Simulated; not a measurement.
# Mn2S2, r2SCAN: a self-consistent calculation at fixed positions

Program: an electronic-structure code (development build), plane waves with its own PAW datasets. The cell matches entry 9008871 of the Crystallography Open Database, at 1.024 times its volume per atom.

## Input

Lengths are in Å, energies in eV and positions fractional. Keys for the starting density, mixing and convergence are left out.

```yaml
crystal:
  lattice:
    - [4.008133, 0.0, 0.0]
    - [-2.004066, 3.471148, 0.0]
    - [0.0, 0.0, 6.483981]
  atoms:
    - { symbol: Mn, position: [0.33333, 0.66667, 0.0], spin: 4.5 }
    - { symbol: Mn, position: [0.66666, 0.33333, 0.5], spin: -4.5 }
    - { symbol: S, position: [0.33333, 0.66667, 0.385], spin: 0.0 }
    - { symbol: S, position: [0.66666, 0.33333, 0.885], spin: 0.0 }
kpoints:
  mp_grid: { grid: [5, 5, 3], shift: [0.0, 0.0, 0.5] }
magnetization:
  spin_polarized: true
scf:
  occupations: { method: fermi_dirac }
hamiltonian:
  pseudopotentials: { kind: paw }
  xc: r2scan
basis:
  ecutwfc: 500
```

## Result

- Free energy: -9623.9241 eV per cell, -2405.9810 eV per atom (its zero depends on the PAW datasets)
- Energy extrapolated to zero smearing: -9623.9241 eV per cell
- Valence electrons: 42
- k-points at the start of the run: 12
- Spin: collinear
- Total spin moment of the cell: about 0.0 μB

Electrons near each atom are the smooth valence density's integral over a sphere (radii in Å: Mn 1.40, S 1.32). The spheres may overlap, only waves up to 11 Å⁻¹ are summed, and the values aren't ionic charges. The spin moments are the program's own, from other spheres that don't overlap.

| Atom | Electrons | Spin moment, μB |
|---|---|---|
| Mn 1 | 14.00 | 4.25 |
| Mn 2 | 14.00 | -4.25 |
| S 3 | 5.48 | -0.05 |
| S 4 | 5.48 | 0.05 |

Long-wave Fourier components of the smooth valence density, as its integral over the cell times exp(-iG·r), in electrons:

| h k l | d, Å | Re | Im |
|---|---|---|---|
| 0 1 0 | 3.471 | -14.5 | 0.00 |
| 1 0 0 | 3.471 | -14.5 | 0.00 |
| 1 -1 0 | 3.471 | -14.5 | 0.00 |
| 0 0 2 | 3.242 | 22.2 | 6.03 |
| 0 1 1 | 3.060 | 3.18 | 14.5 |
| 0 1 -1 | 3.060 | -3.18 | 14.5 |
| 1 0 1 | 3.060 | -3.18 | -14.5 |
| 1 0 -1 | 3.060 | 3.18 | -14.5 |
| 1 -1 1 | 3.060 | 3.18 | 14.5 |
| 1 -1 -1 | 3.060 | -3.18 | 14.5 |
| 0 1 2 | 2.369 | -9.03 | -1.49 |
| 0 1 -2 | 2.369 | -9.03 | 1.49 |
| 1 0 2 | 2.369 | -9.03 | -1.49 |
| 1 0 -2 | 2.369 | -9.03 | 1.49 |

This state isn't known to be the ground state.
